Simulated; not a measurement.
# Sb4La3Ir7, a composed functional: a self-consistent calculation at fixed positions

Program: an electronic-structure code (development build), plane waves with its own PAW datasets. The cell is a known structure type with other elements put in, then strained and with its atoms displaced. It was generated, and needn't be a real material.

## Input

Lengths are in Å, energies in eV and positions fractional. Keys for the starting density, mixing and convergence are left out.

```yaml
crystal:
  lattice:
    - [0.02021, 4.200982, -0.02595]
    - [8.149555, -2.061795, 0.092288]
    - [-1.847579, 2.140749, -7.903593]
  atoms:
    - { symbol: Sb, position: [0.39121, 0.171543, 0.41677] }
    - { symbol: Sb, position: [0.649954, 0.869483, 0.589081] }
    - { symbol: La, position: [0.122635, 0.695154, 0.28929] }
    - { symbol: La, position: [0.891755, 0.340589, 0.647889] }
    - { symbol: La, position: [0.45326, 0.026752, 0.03323] }
    - { symbol: Ir, position: [0.071426, 0.082908, 0.742725] }
    - { symbol: Ir, position: [0.84816, 0.938738, 0.261066] }
    - { symbol: Ir, position: [0.35705, 0.582911, 0.834137] }
    - { symbol: Ir, position: [0.642103, 0.380106, 0.144437] }
    - { symbol: Ir, position: [0.015863, 0.721996, 0.674749] }
    - { symbol: Ir, position: [0.976283, 0.274451, 0.292467] }
    - { symbol: Ir, position: [0.457276, 0.532471, 0.506363] }
    - { symbol: Sb, position: [0.149309, 0.33499, 0.99132] }
    - { symbol: Sb, position: [0.879229, 0.719368, 0.027479] }
kpoints:
  mp_grid: { grid: [5, 3, 3], shift: [0.0, 0.0, 0.5] }
magnetization:
  spin_polarized: false
scf:
  occupations: { method: fermi_dirac }
  lower_state_search: "off"
hamiltonian:
  pseudopotentials: { kind: paw }
  xc: { exchange: r2scan, correlation: pbesol }
basis:
  ecutwfc: 500
```

## Result

- Free energy: -128593.2072 eV per cell, -9185.2291 eV per atom (its zero depends on the PAW datasets)
- Energy extrapolated to zero smearing: -128593.0784 eV per cell
- Valence electrons: 212
- k-points at the start of the run: 23
- Spin: not polarised

Electrons near each atom are the smooth valence density's integral over a sphere (radii in Å: Sb 1.40, La 1.40, Ir 1.40). The spheres may overlap, only waves up to 11 Å⁻¹ are summed, and the values aren't ionic charges.

| Atom | Electrons |
|---|---|
| Sb 1 | 13.55 |
| Sb 2 | 13.48 |
| La 3 | 8.51 |
| La 4 | 8.58 |
| La 5 | 8.40 |
| Ir 6 | 16.19 |
| Ir 7 | 16.51 |
| Ir 8 | 16.22 |
| Ir 9 | 16.54 |
| Ir 10 | 16.18 |
| Ir 11 | 16.45 |
| Ir 12 | 16.16 |
| Sb 13 | 13.85 |
| Sb 14 | 13.70 |

Long-wave Fourier components of the smooth valence density, as its integral over the cell times exp(-iG·r), in electrons:

| h k l | d, Å | Re | Im |
|---|---|---|---|
| 0 1 0 | 7.924 | -10.2 | -2.80 |
| 0 0 1 | 7.872 | -6.23 | -3.96 |
| 0 1 -1 | 6.400 | 15.1 | 0.88 |
| 0 1 1 | 5.018 | -31.5 | -8.64 |
| 1 -1 1 | 3.992 | -14.0 | -0.87 |
| 1 0 0 | 3.991 | 18.6 | 0.58 |
| 0 2 0 | 3.962 | -13.2 | 1.01 |
| 0 2 -1 | 3.936 | -27.6 | -1.10 |
| 0 0 2 | 3.936 | -9.98 | -13.5 |
| 0 1 -2 | 3.917 | -31.1 | 2.04 |
| 1 0 1 | 3.897 | 31.5 | 1.03 |
| 1 -1 0 | 3.853 | 25.5 | 10.4 |
| 1 1 0 | 3.332 | 1.92 | 13.4 |
| 1 -1 2 | 3.325 | -15.0 | -2.12 |

This state isn't known to be the ground state.
